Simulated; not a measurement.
# Tb2Zn6Ge3, r2SCAN: a self-consistent calculation at fixed positions

Program: an electronic-structure code (development build), plane waves with its own PAW datasets. The cell is a known structure type with other elements put in, at an estimated volume. It was generated, and needn't be a real material.

## Input

Lengths are in Å, energies in eV and positions fractional. Keys for the starting density, mixing and convergence are left out.

```yaml
crystal:
  lattice:
    - [3.832085, 6.637366, 0.0]
    - [-3.832085, 6.637366, 0.0]
    - [0.0, 0.0, 4.109075]
  atoms:
    - { symbol: Tb, position: [0.3333, 0.3334, 0.0] }
    - { symbol: Tb, position: [0.6667, 0.6666, 0.0] }
    - { symbol: Zn, position: [0.7107, 0.2893, 0.5] }
    - { symbol: Zn, position: [0.2893, 0.0, 0.5] }
    - { symbol: Zn, position: [0.0, 0.7107, 0.5] }
    - { symbol: Ge, position: [0.3808, 0.6192, 0.5] }
    - { symbol: Ge, position: [0.6192, 0.0, 0.5] }
    - { symbol: Ge, position: [0.0, 0.3808, 0.5] }
    - { symbol: Zn, position: [0.1896, 0.8104, 0.0] }
    - { symbol: Zn, position: [0.8104, 0.0, 0.0] }
    - { symbol: Zn, position: [0.0, 0.1896, 0.0] }
kpoints:
  mp_grid: { grid: [3, 3, 5], shift: [0.0, 0.0, 0.5] }
magnetization:
  spin_polarized: false
scf:
  occupations: { method: fermi_dirac }
  lower_state_search: standard
hamiltonian:
  pseudopotentials: { kind: paw }
  xc: r2scan
basis:
  ecutwfc: 500
```

## Result

- Free energy: -52770.2961 eV per cell, -4797.2996 eV per atom (its zero depends on the PAW datasets)
- Energy extrapolated to zero smearing: -52770.1393 eV per cell
- Valence electrons: 152
- k-points at the start of the run: 12
- Spin: not polarised

Electrons near each atom are the smooth valence density's integral over a sphere (radii in Å: Tb 1.40, Zn 1.40, Ge 1.40). The spheres may overlap, only waves up to 11 Å⁻¹ are summed, and the values aren't ionic charges.

| Atom | Electrons |
|---|---|
| Tb 1 | 16.78 |
| Tb 2 | 16.78 |
| Zn 3 | 11.25 |
| Zn 4 | 11.25 |
| Zn 5 | 11.25 |
| Ge 6 | 13.18 |
| Ge 7 | 13.18 |
| Ge 8 | 13.18 |
| Zn 9 | 11.47 |
| Zn 10 | 11.47 |
| Zn 11 | 11.47 |

Long-wave Fourier components of the smooth valence density, as its integral over the cell times exp(-iG·r), in electrons:

| h k l | d, Å | Re | Im |
|---|---|---|---|
| 1 1 0 | 6.637 | 2.12 | 0.00 |
| 1 0 0 | 6.637 | 2.12 | 0.00 |
| 0 1 0 | 6.637 | 2.10 | 0.00 |
| 0 0 1 | 4.109 | -5.65 | 0.00 |
| 2 1 0 | 3.832 | -0.96 | -14.2 |
| 1 2 0 | 3.832 | -0.96 | 14.2 |
| 1 -1 0 | 3.832 | -0.96 | 14.2 |
| 1 0 1 | 3.494 | 3.38 | 0.01 |
| 1 0 -1 | 3.494 | 3.38 | 0.01 |
| 1 1 1 | 3.494 | 3.38 | 0.01 |
| 1 1 -1 | 3.494 | 3.38 | 0.01 |
| 0 1 1 | 3.494 | 3.35 | 0.00 |
| 0 1 -1 | 3.494 | 3.35 | 0.00 |
| 2 2 0 | 3.319 | -11.5 | 0.00 |

This state isn't known to be the ground state.
